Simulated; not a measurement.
# Tl4La2, r2SCAN: a self-consistent calculation at fixed positions

Program: an electronic-structure code (development build), plane waves with its own PAW datasets. The cell is a known structure type with other elements put in, at an estimated volume. It was generated, and needn't be a real material.

## Input

Lengths are in Å, energies in eV and positions fractional. Keys for the starting density, mixing and convergence are left out.

```yaml
crystal:
  lattice:
    - [2.508309, 4.344515, 0.0]
    - [-2.508309, 4.344515, 0.0]
    - [0.0, 0.0, 8.124073]
  atoms:
    - { symbol: Tl, position: [0.3333, 0.3334, 0.452] }
    - { symbol: Tl, position: [0.6666, 0.6667, 0.952] }
    - { symbol: Tl, position: [0.3333, 0.3334, 0.048] }
    - { symbol: Tl, position: [0.6667, 0.6667, 0.548] }
    - { symbol: La, position: [0.0, 0.0, 0.25] }
    - { symbol: La, position: [0.0, 0.0, 0.75] }
kpoints:
  mp_grid: { grid: [4, 4, 3], shift: [0.0, 0.0, 0.5] }
magnetization:
  spin_polarized: false
scf:
  occupations: { method: methfessel_paxton, width: 0.1934 }
  lower_state_search: "off"
hamiltonian:
  pseudopotentials: { kind: paw }
  xc: r2scan
basis:
  ecutwfc: 500
```

## Result

- Free energy: -58366.0481 eV per cell, -9727.6747 eV per atom (its zero depends on the PAW datasets)
- Energy extrapolated to zero smearing: -58366.0403 eV per cell
- Valence electrons: 74
- k-points at the start of the run: 17
- Spin: not polarised

Electrons near each atom are the smooth valence density's integral over a sphere (radii in Å: Tl 1.40, La 1.40). The spheres may overlap, only waves up to 11 Å⁻¹ are summed, and the values aren't ionic charges.

| Atom | Electrons |
|---|---|
| Tl 1 | 11.43 |
| Tl 2 | 11.43 |
| Tl 3 | 11.43 |
| Tl 4 | 11.43 |
| La 5 | 8.16 |
| La 6 | 8.16 |

Long-wave Fourier components of the smooth valence density, as its integral over the cell times exp(-iG·r), in electrons:

| h k l | d, Å | Re | Im |
|---|---|---|---|
| 0 1 0 | 4.345 | -6.07 | 0.01 |
| 1 0 0 | 4.345 | -6.06 | 0.00 |
| 1 1 0 | 4.345 | -6.06 | 0.00 |
| 0 0 2 | 4.062 | 17.9 | 0.00 |
| 0 1 1 | 3.831 | -8.96 | 0.00 |
| 0 1 -1 | 3.831 | 8.96 | 0.00 |
| 1 0 1 | 3.831 | -8.97 | 0.00 |
| 1 0 -1 | 3.831 | 8.96 | 0.00 |
| 1 1 1 | 3.831 | 8.97 | 0.00 |
| 1 1 -1 | 3.831 | -8.96 | 0.00 |
| 0 1 2 | 2.967 | -18.9 | 0.00 |
| 0 1 -2 | 2.967 | -18.9 | 0.00 |
| 1 0 2 | 2.967 | -18.9 | 0.00 |
| 1 0 -2 | 2.967 | -18.9 | 0.00 |

This state isn't known to be the ground state.
